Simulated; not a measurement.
# Sc3OsC4, PBEsol: a self-consistent calculation at fixed positions

Program: an electronic-structure code (development build), plane waves with its own PAW datasets. The cell matches entry 4302611 of the Crystallography Open Database, at 0.972 times its volume per atom.

## Input

Lengths are in Å, energies in eV and positions fractional. Keys for the starting density, mixing and convergence are left out.

```yaml
crystal:
  lattice:
    - [0.0, 4.436524, 0.0]
    - [3.295254, 0.0, 0.0]
    - [1.647627, 2.218262, -6.119361]
  atoms:
    - { symbol: Sc, position: [0.5, 0.0, 0.0] }
    - { symbol: Sc, position: [0.19096, 0.19096, 0.61808] }
    - { symbol: Sc, position: [0.80904, 0.80904, 0.38192] }
    - { symbol: Os, position: [0.0, 0.5, 0.0] }
    - { symbol: C, position: [0.53279, 0.37139, 0.25722] }
    - { symbol: C, position: [0.20999, 0.37139, 0.25722] }
    - { symbol: C, position: [0.46721, 0.62861, 0.74278] }
    - { symbol: C, position: [0.79001, 0.62861, 0.74278] }
kpoints:
  mp_grid: { grid: [4, 6, 3], shift: [0.5, 0.0, 0.0] }
magnetization:
  spin_polarized: false
scf:
  occupations: { method: fermi_dirac }
  lower_state_search: "off"
hamiltonian:
  pseudopotentials: { kind: paw }
  xc: pbesol
basis:
  ecutwfc: 420
```

## Result

- Free energy: -18576.0461 eV per cell, -2322.0058 eV per atom (its zero depends on the PAW datasets)
- Energy extrapolated to zero smearing: -18575.9994 eV per cell
- Valence electrons: 65
- k-points at the start of the run: 36
- Spin: not polarised

Electrons near each atom are the smooth valence density's integral over a sphere (radii in Å: Sc 1.40, Os 1.40, C 1.06). The spheres may overlap, only waves up to 11 Å⁻¹ are summed, and the values aren't ionic charges.

| Atom | Electrons |
|---|---|
| Sc 1 | 10.15 |
| Sc 2 | 9.99 |
| Sc 3 | 9.99 |
| Os 4 | 15.23 |
| C 5 | 4.18 |
| C 6 | 4.18 |
| C 7 | 4.18 |
| C 8 | 4.18 |

Long-wave Fourier components of the smooth valence density, as its integral over the cell times exp(-iG·r), in electrons:

| h k l | d, Å | Re | Im |
|---|---|---|---|
| 0 0 1 | 6.119 | 8.72 | 0.00 |
| 1 0 0 | 4.171 | 5.21 | 0.00 |
| 1 0 1 | 4.171 | 5.21 | 0.00 |
| 0 1 0 | 3.182 | -4.95 | 0.00 |
| 0 1 1 | 3.182 | -4.95 | 0.00 |
| 0 0 2 | 3.060 | 7.41 | 0.00 |
| 1 0 2 | 3.003 | -5.03 | 0.00 |
| 1 0 -1 | 3.003 | -5.03 | 0.00 |
| 1 1 1 | 2.645 | 2.16 | 0.00 |
| 1 -1 0 | 2.645 | 2.16 | 0.00 |
| 0 1 2 | 2.563 | -5.88 | 0.00 |
| 0 1 -1 | 2.563 | -5.88 | 0.00 |
| 1 1 0 | 2.428 | -20.0 | 0.00 |
| 1 1 2 | 2.428 | -20.0 | 0.00 |

This state isn't known to be the ground state.
